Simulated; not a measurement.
# B4Ca2RbCl, r2SCAN: a self-consistent calculation at fixed positions

Program: an electronic-structure code (development build), plane waves with its own PAW datasets. The cell is a stack of two films. It was generated, and needn't be a real material.

## Input

Lengths are in Å, energies in eV and positions fractional. Keys for the starting density, mixing and convergence are left out.

```yaml
crystal:
  lattice:
    - [3.694216, -0.013122, 0.050537]
    - [0.012198, -3.477502, 0.01433]
    - [0.130721, -0.039876, 9.527732]
  atoms:
    - { symbol: B, position: [0.242214, 0.900019, 0.1367] }
    - { symbol: B, position: [0.22722, 0.402343, 0.412493] }
    - { symbol: B, position: [0.228596, 0.400753, 0.228865] }
    - { symbol: B, position: [0.235395, 0.889327, 0.500079] }
    - { symbol: Ca, position: [0.743371, 0.405915, 0.045672] }
    - { symbol: Ca, position: [0.746316, 0.883062, 0.321211] }
    - { symbol: Rb, position: [0.591833, 0.368019, 0.67367] }
    - { symbol: Cl, position: [0.078136, 0.887123, 0.880361] }
kpoints:
  mp_grid: { grid: [5, 5, 2], shift: [0.0, 0.5, 0.5] }
magnetization:
  spin_polarized: false
scf:
  occupations: { method: fermi_dirac }
  lower_state_search: "off"
hamiltonian:
  pseudopotentials: { kind: paw }
  xc: r2scan
basis:
  ecutwfc: 500
```

## Result

- Free energy: -8631.1612 eV per cell, -1078.8952 eV per atom (its zero depends on the PAW datasets)
- Energy extrapolated to zero smearing: -8631.1021 eV per cell
- Valence electrons: 48
- k-points at the start of the run: 25
- Spin: not polarised

Electrons near each atom are the smooth valence density's integral over a sphere (radii in Å: B 1.15, Ca 1.40, Rb 1.40, Cl 1.28). The spheres may overlap, only waves up to 11 Å⁻¹ are summed, and the values aren't ionic charges.

| Atom | Electrons |
|---|---|
| B 1 | 2.73 |
| B 2 | 2.91 |
| B 3 | 2.99 |
| B 4 | 2.64 |
| Ca 5 | 8.76 |
| Ca 6 | 8.87 |
| Rb 7 | 7.59 |
| Cl 8 | 6.31 |

Long-wave Fourier components of the smooth valence density, as its integral over the cell times exp(-iG·r), in electrons:

| h k l | d, Å | Re | Im |
|---|---|---|---|
| 0 0 1 | 9.525 | 2.82 | -5.71 |
| 0 0 2 | 4.762 | -0.97 | 0.98 |
| 1 0 0 | 3.693 | -0.08 | 6.80 |
| 0 1 0 | 3.477 | -0.75 | -0.01 |
| 1 0 1 | 3.475 | 6.84 | 1.19 |
| 1 0 -1 | 3.412 | 1.38 | 3.75 |
| 0 1 1 | 3.275 | 0.74 | -3.63 |
| 0 1 -1 | 3.258 | -5.82 | 1.07 |
| 0 0 3 | 3.175 | 8.25 | -1.80 |
| 1 0 2 | 2.958 | 3.73 | 5.35 |
| 1 0 -2 | 2.881 | 0.39 | -6.32 |
| 0 1 2 | 2.819 | -10.9 | 6.48 |
| 0 1 -2 | 2.797 | 4.34 | -10.2 |
| 1 1 0 | 2.540 | 5.05 | 1.08 |

This state isn't known to be the ground state.
